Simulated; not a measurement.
# Mn8V4Ga4, PBE: a self-consistent calculation at fixed positions

Program: an electronic-structure code (development build), plane waves with its own PAW datasets. The cell is disordered. It was generated, and needn't be a real material.

## Input

Lengths are in Å, energies in eV and positions fractional. Keys for the starting density, mixing and convergence are left out.

```yaml
crystal:
  lattice:
    - [5.463343, 0.562075, 1.011901]
    - [0.129666, 7.081695, -0.255081]
    - [-0.937987, 0.203284, 6.478517]
  atoms:
    - { symbol: Mn, position: [0.249294, 0.55461, 0.209959] }
    - { symbol: Mn, position: [0.046603, 0.273061, 0.337168] }
    - { symbol: Mn, position: [0.748522, 0.106833, 0.541922] }
    - { symbol: Mn, position: [0.150403, 0.492897, 0.617151] }
    - { symbol: Mn, position: [0.512102, 0.654432, 0.491575] }
    - { symbol: Mn, position: [0.648025, 0.345552, 0.16591] }
    - { symbol: Mn, position: [0.340265, 0.790794, 0.931342] }
    - { symbol: Mn, position: [0.896497, 0.285214, 0.832062] }
    - { symbol: V, position: [0.885277, 0.6197, 0.970069] }
    - { symbol: V, position: [0.334975, 0.151787, 0.732917] }
    - { symbol: V, position: [0.69776, 0.887624, 0.235186] }
    - { symbol: V, position: [0.157776, 0.901608, 0.361844] }
    - { symbol: Ga, position: [0.935934, 0.958552, 0.912391] }
    - { symbol: Ga, position: [0.359691, 0.114721, 0.112325] }
    - { symbol: Ga, position: [0.51227, 0.475468, 0.812034] }
    - { symbol: Ga, position: [0.866253, 0.777397, 0.623645] }
kpoints:
  mp_grid: { grid: [3, 3, 3], shift: [0.0, 0.0, 0.0] }
magnetization:
  spin_polarized: false
scf:
  occupations: { method: fermi_dirac }
  lower_state_search: "off"
hamiltonian:
  pseudopotentials: { kind: paw }
  xc: pbe
basis:
  ecutwfc: 420
```

## Result

- Free energy: -57959.5802 eV per cell, -3622.4738 eV per atom (its zero depends on the PAW datasets)
- Energy extrapolated to zero smearing: -57959.0824 eV per cell
- Valence electrons: 224
- k-points at the start of the run: 14
- Spin: not polarised

Electrons near each atom are the smooth valence density's integral over a sphere (radii in Å: Mn 1.40, V 1.40, Ga 1.40). The spheres may overlap, only waves up to 11 Å⁻¹ are summed, and the values aren't ionic charges.

| Atom | Electrons |
|---|---|
| Mn 1 | 14.46 |
| Mn 2 | 14.47 |
| Mn 3 | 14.51 |
| Mn 4 | 14.59 |
| Mn 5 | 14.43 |
| Mn 6 | 14.40 |
| Mn 7 | 14.41 |
| Mn 8 | 14.68 |
| V 9 | 12.20 |
| V 10 | 12.00 |
| V 11 | 12.12 |
| V 12 | 12.08 |
| Ga 13 | 12.43 |
| Ga 14 | 12.40 |
| Ga 15 | 12.44 |
| Ga 16 | 12.50 |

Long-wave Fourier components of the smooth valence density, as the integral over the cell of the density times exp(-iG·r), in electrons:

| h k l | d, Å | Re | Im |
|---|---|---|---|
| 0 1 0 | 7.042 | -5.72 | -0.35 |
| 0 0 1 | 6.543 | 4.21 | 3.91 |
| 1 0 0 | 5.544 | 7.44 | -2.06 |
| 0 1 -1 | 4.822 | 0.03 | 4.10 |
| 0 1 1 | 4.765 | -0.74 | -7.61 |
| 1 1 0 | 4.616 | 13.3 | 4.51 |
| 1 0 1 | 4.323 | -14.1 | 6.05 |
| 1 0 -1 | 4.142 | 2.59 | -8.96 |
| 1 -1 0 | 4.136 | 2.37 | 15.9 |
| 1 1 1 | 3.823 | 2.37 | -8.13 |
| 1 1 -1 | 3.723 | 6.19 | -8.72 |
| 1 -1 1 | 3.560 | -3.11 | -24.3 |
| 0 2 0 | 3.521 | -4.69 | -2.18 |
| 1 -1 -1 | 3.436 | -12.6 | -37.8 |

This state isn't known to be the ground state. Spin polarisation was switched off, and a magnetic state may lie much lower.
